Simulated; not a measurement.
# Pb8Pd8O16S, r2SCAN: a self-consistent calculation at fixed positions

Program: an electronic-structure code (development build), plane waves with its own PAW datasets. The cell is a crystal's, with a point defect. It was generated, and needn't be a real material. It carries a charge of +1 e.

## Input

Lengths are in Å, energies in eV and positions fractional. Keys for the starting density, mixing and convergence are left out.

```yaml
crystal:
  lattice:
    - [-4.72388, -2.637872, 7.163094]
    - [5.119638, -8.325959, 2.494367]
    - [4.816768, 2.581811, 2.428647]
  atoms:
    - { symbol: Pb, position: [0.390889, 0.365626, 0.995167] }
    - { symbol: Pb, position: [0.388596, 0.870642, 0.521682] }
    - { symbol: Pb, position: [0.893535, 0.372698, 0.508491] }
    - { symbol: Pb, position: [0.890364, 0.871486, 0.008929] }
    - { symbol: Pb, position: [0.120372, 0.117342, 0.988284] }
    - { symbol: Pb, position: [0.11454, 0.632272, 0.489111] }
    - { symbol: Pb, position: [0.620795, 0.12695, 0.49894] }
    - { symbol: Pb, position: [0.626159, 0.626922, 0.005742] }
    - { symbol: Pd, position: [0.999337, 0.999443, 0.501988] }
    - { symbol: Pd, position: [0.98913, 0.503095, 0.996319] }
    - { symbol: Pd, position: [0.50021, 0.997059, 0.024877] }
    - { symbol: Pd, position: [0.492912, 0.506362, 0.462865] }
    - { symbol: Pd, position: [0.248588, 0.247991, 0.493091] }
    - { symbol: Pd, position: [0.251974, 0.741156, 0.018594] }
    - { symbol: Pd, position: [0.760961, 0.251578, 0.005201] }
    - { symbol: Pd, position: [0.752136, 0.736549, 0.507156] }
    - { symbol: O, position: [0.32944, 0.173781, 0.860046] }
    - { symbol: O, position: [0.315891, 0.680453, 0.344673] }
    - { symbol: O, position: [0.832198, 0.176639, 0.362031] }
    - { symbol: O, position: [0.814824, 0.682724, 0.837301] }
    - { symbol: O, position: [0.165245, 0.076508, 0.388455] }
    - { symbol: O, position: [0.178456, 0.565376, 0.894586] }
    - { symbol: O, position: [0.673819, 0.071846, 0.881549] }
    - { symbol: O, position: [0.675529, 0.577684, 0.388665] }
    - { symbol: O, position: [0.165525, 0.324098, 0.154827] }
    - { symbol: O, position: [0.184452, 0.814402, 0.641021] }
    - { symbol: O, position: [0.670814, 0.313817, 0.648513] }
    - { symbol: O, position: [0.681974, 0.816215, 0.150362] }
    - { symbol: O, position: [0.32312, 0.431615, 0.588732] }
    - { symbol: O, position: [0.325039, 0.933738, 0.090902] }
    - { symbol: O, position: [0.834196, 0.427264, 0.111427] }
    - { symbol: O, position: [0.825665, 0.930817, 0.607034] }
    - { symbol: S, position: [0.653958, 0.857507, 0.78856] }
kpoints:
  mp_grid: { grid: [2, 2, 3], shift: [0.5, 0.0, 0.5] }
magnetization:
  spin_polarized: false
scf:
  occupations: { method: fermi_dirac, width: 0.0638 }
  lower_state_search: "off"
hamiltonian:
  pseudopotentials: { kind: paw }
  xc: r2scan
total_charge: 1
basis:
  ecutwfc: 500
```

## Result

- Free energy: -161245.4937 eV per cell, -4886.2271 eV per atom (its zero depends on the PAW datasets)
- Energy extrapolated to zero smearing: -161245.4593 eV per cell
- Valence electrons: 357
- k-points at the start of the run: 6
- Spin: not polarised

Electrons near each atom are the smooth valence density's integral over a sphere (radii in Å: Pb 1.40, Pd 1.40, O 0.95, S 1.32). The spheres may overlap, only waves up to 11 Å⁻¹ are summed, and the values aren't ionic charges.

| Atom | Electrons |
|---|---|
| Pb 1 | 11.88 |
| Pb 2 | 11.97 |
| Pb 3 | 11.89 |
| Pb 4 | 12.16 |
| Pb 5 | 11.94 |
| Pb 6 | 11.96 |
| Pb 7 | 12.02 |
| Pb 8 | 12.10 |
| Pd 9 | 17.45 |
| Pd 10 | 17.48 |
| Pd 11 | 17.50 |
| Pd 12 | 17.33 |
| Pd 13 | 17.31 |
| Pd 14 | 17.38 |
| Pd 15 | 17.24 |
| Pd 16 | 17.62 |
| O 17 | 5.64 |
| O 18 | 5.71 |
| O 19 | 5.64 |
| O 20 | 5.77 |
| O 21 | 5.63 |
| O 22 | 5.60 |
| O 23 | 5.63 |
| O 24 | 5.69 |
| O 25 | 5.61 |
| O 26 | 5.63 |
| O 27 | 5.60 |
| O 28 | 5.69 |
| O 29 | 5.61 |
| O 30 | 5.68 |
| O 31 | 5.70 |
| O 32 | 5.66 |
| S 33 | 5.83 |

Long-wave Fourier components of the smooth valence density, as the integral over the cell of the density times exp(-iG·r), in electrons:

| h k l | d, Å | Re | Im |
|---|---|---|---|
| 0 1 0 | 9.735 | 2.36 | 6.09 |
| 1 0 0 | 8.538 | -0.15 | 5.16 |
| 1 1 0 | 7.239 | -5.79 | -2.49 |
| 1 -1 0 | 5.826 | 1.24 | 4.63 |
| 0 0 1 | 5.707 | 0.47 | -2.13 |
| 1 0 -1 | 5.443 | 4.64 | 1.12 |
| 0 1 1 | 5.419 | -1.19 | 7.21 |
| 0 2 0 | 4.867 | -4.39 | -2.54 |
| 1 -1 -1 | 4.863 | -53.2 | -2.57 |
| 1 2 0 | 4.685 | -1.18 | -2.93 |
| 1 1 -1 | 4.646 | 0.66 | 5.49 |
| 0 1 -1 | 4.543 | 3.02 | -5.47 |
| 1 1 1 | 4.333 | -45.9 | -8.79 |
| 2 0 0 | 4.269 | -39.4 | 1.01 |

This state isn't known to be the ground state.
